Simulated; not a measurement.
# Sr4Mg7, r2SCAN: a self-consistent calculation at fixed positions

Program: an electronic-structure code (development build), plane waves with its own PAW datasets. The cell is a crystal's, with a point defect. It was generated, and needn't be a real material.

## Input

Lengths are in Å, energies in eV and positions fractional. Keys for the starting density, mixing and convergence are left out.

```yaml
crystal:
  lattice:
    - [3.286016, 5.604311, 0.004448]
    - [-3.287757, 5.605317, -0.010856]
    - [0.024327, -0.005881, 10.267361]
  atoms:
    - { symbol: Sr, position: [0.337343, 0.320742, 0.055578] }
    - { symbol: Sr, position: [0.666201, 0.672557, 0.559163] }
    - { symbol: Sr, position: [0.329134, 0.340047, 0.442428] }
    - { symbol: Sr, position: [0.669333, 0.666399, 0.946957] }
    - { symbol: Mg, position: [0.998064, 0.998941, 0.499297] }
    - { symbol: Mg, position: [0.848626, 0.823326, 0.252015] }
    - { symbol: Mg, position: [0.18405, 0.658711, 0.74693] }
    - { symbol: Mg, position: [0.323312, 0.83639, 0.249784] }
    - { symbol: Mg, position: [0.177774, 0.146235, 0.754327] }
    - { symbol: Mg, position: [0.843259, 0.320628, 0.251238] }
    - { symbol: Mg, position: [0.65804, 0.176172, 0.754179] }
kpoints:
  mp_grid: { grid: [3, 3, 2], shift: [0.5, 0.5, 0.5] }
magnetization:
  spin_polarized: false
scf:
  occupations: { method: fermi_dirac }
  lower_state_search: "off"
hamiltonian:
  pseudopotentials: { kind: paw }
  xc: r2scan
basis:
  ecutwfc: 500
```

## Result

- Free energy: -27705.3203 eV per cell, -2518.6655 eV per atom (its zero depends on the PAW datasets)
- Energy extrapolated to zero smearing: -27705.1714 eV per cell
- Valence electrons: 110
- k-points at the start of the run: 9
- Spin: not polarised

Electrons near each atom are the smooth valence density's integral over a sphere (radii in Å: Sr 1.40, Mg 1.40). The spheres may overlap, only waves up to 11 Å⁻¹ are summed, and the values aren't ionic charges.

| Atom | Electrons |
|---|---|
| Sr 1 | 7.99 |
| Sr 2 | 8.00 |
| Sr 3 | 8.00 |
| Sr 4 | 7.99 |
| Mg 5 | 8.83 |
| Mg 6 | 8.80 |
| Mg 7 | 8.80 |
| Mg 8 | 8.80 |
| Mg 9 | 8.79 |
| Mg 10 | 8.80 |
| Mg 11 | 8.80 |

Long-wave Fourier components of the smooth valence density, as its integral over the cell times exp(-iG·r), in electrons:

| h k l | d, Å | Re | Im |
|---|---|---|---|
| 0 0 1 | 10.267 | -9.34 | -0.10 |
| 0 1 0 | 5.671 | 3.37 | 0.07 |
| 1 0 0 | 5.670 | 2.45 | -1.84 |
| 1 1 0 | 5.605 | 3.67 | 0.09 |
| 0 0 2 | 5.134 | -21.2 | 0.71 |
| 0 1 -1 | 4.974 | -13.7 | -0.88 |
| 1 0 1 | 4.971 | -2.70 | -3.23 |
| 1 0 -1 | 4.956 | -15.2 | 3.54 |
| 0 1 1 | 4.955 | -1.83 | -1.26 |
| 1 1 -1 | 4.922 | -3.37 | -0.90 |
| 1 1 1 | 4.917 | -14.4 | -0.55 |
| 0 1 -2 | 3.815 | -9.89 | -0.21 |
| 1 0 2 | 3.812 | -8.47 | 2.36 |
| 1 0 -2 | 3.799 | -8.39 | 1.48 |

This state isn't known to be the ground state.
